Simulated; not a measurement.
# CH4, B3LYP: a self-consistent calculation at fixed positions

Program: an electronic-structure code (development build), plane waves with its own PAW datasets. The system is an isolated atom, molecule or cluster in a periodic box.

## Input

Lengths are in Å, energies in eV and positions fractional. Keys for the starting density, mixing and convergence are left out.

```yaml
crystal:
  lattice:
    - [9.365613, 0.0, 0.0]
    - [0.0, 9.409328, 0.0]
    - [0.0, 0.0, 9.49562]
  atoms:
    - { symbol: C, position: [0.474431598, 0.490066956, 0.517351807] }
    - { symbol: H, position: [0.439924365, 0.467124879, 0.415171235] }
    - { symbol: H, position: [0.420934369, 0.418978709, 0.584828765] }
    - { symbol: H, position: [0.436799342, 0.581021291, 0.551604793] }
    - { symbol: H, position: [0.579065631, 0.472544936, 0.530417576] }
kpoints:
  mp_grid: { grid: [1, 1, 1], shift: [0, 0, 0] }
magnetization:
  spin_polarized: false
scf:
  occupations: { method: fermi_dirac }
hamiltonian:
  pseudopotentials: { kind: paw }
  xc: b3lyp
basis:
  ecutwfc: 420
```

## Result

- Free energy: -317.2291 eV per cell, -63.4458 eV per atom (its zero depends on the PAW datasets)
- Valence electrons: 8
- k-points at the start of the run: 1
- Spin: not polarised

Electrons near each atom are the smooth valence density's integral over a sphere (radii in Å: C 1.06, H 0.66). The spheres may overlap, only waves up to 11 Å⁻¹ are summed, and the values aren't ionic charges.

| Atom | Electrons |
|---|---|
| C 1 | 4.92 |
| H 2 | 0.93 |
| H 3 | 0.93 |
| H 4 | 1.03 |
| H 5 | 0.99 |

Long-wave Fourier components of the smooth valence density, as its integral over the cell times exp(-iG·r), in electrons:

| h k l | d, Å | Re | Im |
|---|---|---|---|
| 0 0 1 | 9.496 | -7.29 | 0.89 |
| 0 1 0 | 9.409 | -7.34 | -0.59 |
| 1 0 0 | 9.366 | -7.21 | -1.32 |
| 0 1 1 | 6.684 | 6.75 | -0.27 |
| 0 1 -1 | 6.684 | 6.65 | 1.27 |
| 1 0 1 | 6.668 | 6.73 | 0.37 |
| 1 0 -1 | 6.668 | 6.44 | 1.93 |
| 1 1 0 | 6.638 | 6.55 | 1.68 |
| 1 -1 0 | 6.638 | 6.71 | 0.65 |
| 1 1 1 | 5.440 | -6.15 | -0.78 |
| 1 1 -1 | 5.440 | -5.87 | -2.11 |
| 1 -1 1 | 5.440 | -6.19 | 0.11 |
| 1 -1 -1 | 5.440 | -6.05 | -1.27 |
| 0 0 2 | 4.748 | 5.50 | -1.51 |

This state isn't known to be the ground state.
